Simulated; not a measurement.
# KNi2In9, a composed functional: a self-consistent calculation at fixed positions

Program: an electronic-structure code (development build), plane waves with its own PAW datasets. The cell matches entry 4301695 of the Crystallography Open Database, at 1.027 times its volume per atom.

## Input

Lengths are in Å, energies in eV and positions fractional. Keys for the starting density, mixing and convergence are left out.

```yaml
crystal:
  lattice:
    - [4.434891, 7.681455, 0.0]
    - [-4.434891, 7.681455, 0.0]
    - [0.0, 0.0, 4.275737]
  atoms:
    - { symbol: K, position: [0.0, 0.0, 0.0] }
    - { symbol: Ni, position: [0.3333, 0.3334, 0.0] }
    - { symbol: Ni, position: [0.6666, 0.6667, 0.0] }
    - { symbol: In, position: [0.20837, 0.20837, 0.5] }
    - { symbol: In, position: [0.79163, 0.41674, 0.5] }
    - { symbol: In, position: [0.58326, 0.20837, 0.5] }
    - { symbol: In, position: [0.79163, 0.79163, 0.5] }
    - { symbol: In, position: [0.20837, 0.58326, 0.5] }
    - { symbol: In, position: [0.41674, 0.79163, 0.5] }
    - { symbol: In, position: [0.0, 0.5, 0.0] }
    - { symbol: In, position: [0.5, 0.5, 0.0] }
    - { symbol: In, position: [0.5, 0.0, 0.0] }
kpoints:
  mp_grid: { grid: [3, 3, 4], shift: [0.0, 0.0, 0.5] }
magnetization:
  spin_polarized: false
scf:
  occupations: { method: fermi_dirac, width: 0.1257 }
  lower_state_search: "off"
hamiltonian:
  pseudopotentials: { kind: paw }
  xc: { exchange: r2scan, correlation: pbesol }
basis:
  ecutwfc: 500
```

## Result

- Free energy: -63834.3344 eV per cell, -5319.5279 eV per atom (its zero depends on the PAW datasets)
- Energy extrapolated to zero smearing: -63834.2176 eV per cell
- Valence electrons: 162
- k-points at the start of the run: 8
- Spin: not polarised

Electrons near each atom are the smooth valence density's integral over a sphere (radii in Å: K 1.40, Ni 1.38, In 1.40). The spheres may overlap, only waves up to 11 Å⁻¹ are summed, and the values aren't ionic charges.

| Atom | Electrons |
|---|---|
| K 1 | 7.83 |
| Ni 2 | 17.69 |
| Ni 3 | 17.69 |
| In 4 | 11.41 |
| In 5 | 11.41 |
| In 6 | 11.41 |
| In 7 | 11.41 |
| In 8 | 11.41 |
| In 9 | 11.41 |
| In 10 | 11.54 |
| In 11 | 11.54 |
| In 12 | 11.54 |

Long-wave Fourier components of the smooth valence density, as its integral over the cell times exp(-iG·r), in electrons:

| h k l | d, Å | Re | Im |
|---|---|---|---|
| 0 1 0 | 7.681 | -29.2 | 0.01 |
| 1 0 0 | 7.681 | -29.2 | -0.01 |
| 1 1 0 | 7.681 | -29.2 | 0.00 |
| 1 -1 0 | 4.435 | 20.0 | 0.02 |
| 1 2 0 | 4.435 | 20.0 | -0.01 |
| 2 1 0 | 4.435 | 20.0 | 0.01 |
| 0 0 1 | 4.276 | 8.53 | 0.00 |
| 0 2 0 | 3.841 | -4.30 | 0.01 |
| 2 0 0 | 3.841 | -4.30 | -0.01 |
| 2 2 0 | 3.841 | -4.32 | 0.00 |
| 0 1 1 | 3.736 | -11.9 | 0.00 |
| 0 1 -1 | 3.736 | -11.9 | 0.00 |
| 1 0 1 | 3.736 | -11.9 | 0.00 |
| 1 0 -1 | 3.736 | -11.9 | 0.00 |

This state isn't known to be the ground state.
